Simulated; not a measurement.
# Te4K4Mn2, PBE: a self-consistent calculation at fixed positions

Program: an electronic-structure code (development build), plane waves with its own PAW datasets. The cell is strained, with displaced atoms. It was generated, and needn't be a real material.

## Input

Lengths are in Å, energies in eV and positions fractional. Keys for the starting density, mixing and convergence are left out.

```yaml
crystal:
  lattice:
    - [0.014122, -0.052574, 6.890031]
    - [7.654174, -0.013332, 0.015365]
    - [3.807453, 7.070398, -3.49128]
  atoms:
    - { symbol: Te, position: [0.953858, 0.289156, 0.778851] }
    - { symbol: Te, position: [0.120348, 0.674784, 0.211585] }
    - { symbol: Te, position: [0.579629, 0.049892, 0.207749] }
    - { symbol: Te, position: [0.377322, 0.909413, 0.77661] }
    - { symbol: K, position: [0.131203, 0.170431, 0.294051] }
    - { symbol: K, position: [0.859385, 0.79131, 0.744432] }
    - { symbol: K, position: [0.348774, 0.466616, 0.713917] }
    - { symbol: K, position: [0.622586, 0.537828, 0.269278] }
    - { symbol: Mn, position: [0.258304, 0.008653, 0.009151] }
    - { symbol: Mn, position: [0.755913, 0.006805, 0.004392] }
kpoints:
  mp_grid: { grid: [3, 3, 3], shift: [0.0, 0.5, 0.5] }
magnetization:
  spin_polarized: false
scf:
  occupations: { method: fermi_dirac }
  lower_state_search: "off"
hamiltonian:
  pseudopotentials: { kind: paw }
  xc: pbe
basis:
  ecutwfc: 420
```

## Result

- Free energy: -41871.2181 eV per cell, -4187.1218 eV per atom (its zero depends on the PAW datasets)
- Energy extrapolated to zero smearing: -41870.9930 eV per cell
- Valence electrons: 130
- k-points at the start of the run: 14
- Spin: not polarised

Electrons near each atom are the smooth valence density's integral over a sphere (radii in Å: Te 1.40, K 1.40, Mn 1.40). The spheres may overlap, only waves up to 11 Å⁻¹ are summed, and the values aren't ionic charges.

| Atom | Electrons |
|---|---|
| Te 1 | 14.19 |
| Te 2 | 14.11 |
| Te 3 | 14.27 |
| Te 4 | 14.11 |
| K 5 | 7.83 |
| K 6 | 7.83 |
| K 7 | 7.84 |
| K 8 | 7.83 |
| Mn 9 | 14.56 |
| Mn 10 | 14.04 |

Long-wave Fourier components of the smooth valence density, as its integral over the cell times exp(-iG·r), in electrons:

| h k l | d, Å | Re | Im |
|---|---|---|---|
| 0 0 1 | 7.050 | 35.0 | -0.50 |
| 0 1 0 | 6.737 | 33.9 | 1.77 |
| 0 1 1 | 6.717 | 36.0 | 0.11 |
| 1 0 -1 | 6.228 | -2.62 | -5.50 |
| 1 0 0 | 6.153 | 1.22 | -9.28 |
| 1 1 0 | 5.131 | -7.92 | -4.18 |
| 1 -1 -1 | 5.110 | 0.69 | -3.80 |
| 1 1 -1 | 4.176 | -22.7 | 1.90 |
| 1 -1 -2 | 4.155 | 18.8 | -12.3 |
| 1 1 1 | 4.122 | 17.8 | 1.59 |
| 1 -1 0 | 4.120 | -18.5 | 6.01 |
| 0 1 -1 | 4.011 | 24.8 | 1.66 |
| 0 1 2 | 3.999 | 26.6 | -4.66 |
| 1 0 -2 | 3.910 | -0.72 | 1.30 |

This state isn't known to be the ground state.
